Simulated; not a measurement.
# Si8Pd2Ce3, r2SCAN: a self-consistent calculation at fixed positions

Program: an electronic-structure code (development build), plane waves with its own PAW datasets. The cell is a known structure type with other elements put in, at an estimated volume. It was generated, and needn't be a real material.

## Input

Lengths are in Å, energies in eV and positions fractional. Keys for the starting density, mixing and convergence are left out.

```yaml
crystal:
  lattice:
    - [4.146306, 0.0, 0.0]
    - [2.073153, -13.172668, 0.0]
    - [0.0, 0.0, -4.241311]
  atoms:
    - { symbol: Si, position: [0.4077, 0.1846, 0.0] }
    - { symbol: Si, position: [0.5923, 0.8154, 0.0] }
    - { symbol: Si, position: [0.4534, 0.0932, 0.5] }
    - { symbol: Si, position: [0.5466, 0.9068, 0.5] }
    - { symbol: Si, position: [0.224, 0.552, 0.0] }
    - { symbol: Si, position: [0.776, 0.448, 0.0] }
    - { symbol: Pd, position: [0.1335, 0.733, 0.0] }
    - { symbol: Pd, position: [0.8665, 0.267, 0.0] }
    - { symbol: Ce, position: [0.0, 0.0, 0.0] }
    - { symbol: Si, position: [0.0941, 0.8118, 0.5] }
    - { symbol: Si, position: [0.9059, 0.1882, 0.5] }
    - { symbol: Ce, position: [0.3162, 0.3676, 0.5] }
    - { symbol: Ce, position: [0.6838, 0.6324, 0.5] }
kpoints:
  mp_grid: { grid: [5, 2, 4], shift: [0.5, 0.0, 0.0] }
magnetization:
  spin_polarized: false
scf:
  occupations: { method: fermi_dirac }
  lower_state_search: standard
hamiltonian:
  pseudopotentials: { kind: paw }
  xc: r2scan
basis:
  ecutwfc: 500
```

## Result

- Free energy: -38860.8260 eV per cell, -2989.2943 eV per atom (its zero depends on the PAW datasets)
- Energy extrapolated to zero smearing: -38860.5592 eV per cell
- Valence electrons: 104
- k-points at the start of the run: 18
- Spin: not polarised

Electrons near each atom are the smooth valence density's integral over a sphere (radii in Å: Si 1.40, Pd 1.40, Ce 1.40). The spheres may overlap, only waves up to 11 Å⁻¹ are summed, and the values aren't ionic charges.

| Atom | Electrons |
|---|---|
| Si 1 | 3.75 |
| Si 2 | 3.75 |
| Si 3 | 3.73 |
| Si 4 | 3.73 |
| Si 5 | 3.50 |
| Si 6 | 3.50 |
| Pd 7 | 17.91 |
| Pd 8 | 17.91 |
| Ce 9 | 9.35 |
| Si 10 | 3.74 |
| Si 11 | 3.74 |
| Ce 12 | 9.31 |
| Ce 13 | 9.31 |

Long-wave Fourier components of the smooth valence density, as its integral over the cell times exp(-iG·r), in electrons:

| h k l | d, Å | Re | Im |
|---|---|---|---|
| 0 1 0 | 13.173 | -2.73 | 0.00 |
| 0 2 0 | 6.586 | -25.3 | 0.00 |
| 0 3 0 | 4.391 | 16.7 | 0.00 |
| 0 0 1 | 4.241 | 21.5 | 0.00 |
| 1 0 0 | 4.096 | 16.9 | 0.00 |
| 1 1 0 | 4.096 | 16.9 | 0.00 |
| 0 1 1 | 4.037 | 5.91 | 0.00 |
| 0 1 -1 | 4.037 | 5.91 | 0.00 |
| 1 2 0 | 3.749 | -7.94 | 0.00 |
| 1 -1 0 | 3.749 | -7.94 | 0.00 |
| 0 2 1 | 3.566 | -17.3 | 0.00 |
| 0 2 -1 | 3.566 | -17.3 | 0.00 |
| 0 4 0 | 3.293 | 16.3 | 0.00 |
| 1 3 0 | 3.258 | -14.4 | 0.00 |

This state isn't known to be the ground state.
